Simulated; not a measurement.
# Cs2AgAuCl6, PBE: a self-consistent calculation at fixed positions

Program: an electronic-structure code (development build), plane waves with its own PAW datasets. The cell matches entry 1010145 of the Crystallography Open Database, at 1.022 times its volume per atom. It carries a charge of -2 e.

## Input

Lengths are in Å, energies in eV and positions fractional. Keys for the starting density, mixing and convergence are left out.

```yaml
crystal:
  lattice:
    - [0.0, 5.263139, 5.263139]
    - [5.263139, 0.0, 5.263139]
    - [5.263139, 5.263139, 0.0]
  atoms:
    - { symbol: Cs, position: [0.25, 0.25, 0.25] }
    - { symbol: Cs, position: [0.75, 0.75, 0.75] }
    - { symbol: Ag, position: [0.5, 0.5, 0.5] }
    - { symbol: Au, position: [0.0, 0.0, 0.0] }
    - { symbol: Cl, position: [0.76, 0.24, 0.24] }
    - { symbol: Cl, position: [0.24, 0.76, 0.24] }
    - { symbol: Cl, position: [0.24, 0.76, 0.76] }
    - { symbol: Cl, position: [0.76, 0.24, 0.76] }
    - { symbol: Cl, position: [0.24, 0.24, 0.76] }
    - { symbol: Cl, position: [0.76, 0.76, 0.24] }
kpoints:
  mp_grid: { grid: [3, 3, 3], shift: [0.0, 0.0, 0.0] }
magnetization:
  spin_polarized: false
scf:
  occupations: { method: fermi_dirac, width: 0.1472 }
  lower_state_search: "off"
hamiltonian:
  pseudopotentials: { kind: paw }
  xc: pbe
total_charge: -2
basis:
  ecutwfc: 420
```

## Result

- Free energy: -38557.7005 eV per cell, -3855.7700 eV per atom (its zero depends on the PAW datasets)
- Energy extrapolated to zero smearing: -38557.6828 eV per cell
- Valence electrons: 100
- k-points at the start of the run: 4
- Spin: not polarised

Electrons near each atom are the smooth valence density's integral over a sphere (radii in Å: Cs 1.40, Ag 1.40, Au 1.40, Cl 1.28). The spheres may overlap, only waves up to 11 Å⁻¹ are summed, and the values aren't ionic charges.

| Atom | Electrons |
|---|---|
| Cs 1 | 6.71 |
| Cs 2 | 6.71 |
| Ag 3 | 17.97 |
| Au 4 | 17.99 |
| Cl 5 | 6.28 |
| Cl 6 | 6.28 |
| Cl 7 | 6.28 |
| Cl 8 | 6.28 |
| Cl 9 | 6.28 |
| Cl 10 | 6.28 |

Long-wave Fourier components of the smooth valence density, as the integral over the cell of the density times exp(-iG·r), in electrons:

| h k l | d, Å | Re | Im |
|---|---|---|---|
| 0 0 1 | 6.077 | 1.95 | 0.00 |
| 0 1 0 | 6.077 | 1.95 | 0.00 |
| 1 0 0 | 6.077 | 1.95 | 0.00 |
| 1 1 1 | 6.077 | 1.95 | 0.00 |
| 0 1 1 | 5.263 | 32.1 | 0.00 |
| 1 0 1 | 5.263 | 32.1 | 0.00 |
| 1 1 0 | 5.263 | 32.1 | 0.00 |
| 0 1 -1 | 3.722 | 27.6 | 0.00 |
| 1 0 -1 | 3.722 | 27.6 | 0.00 |
| 1 1 2 | 3.722 | 27.6 | 0.00 |
| 1 -1 0 | 3.722 | 27.6 | 0.00 |
| 1 2 1 | 3.722 | 27.6 | 0.00 |
| 2 1 1 | 3.722 | 27.6 | 0.00 |
| 0 1 2 | 3.174 | -1.31 | 0.00 |

This state isn't known to be the ground state.
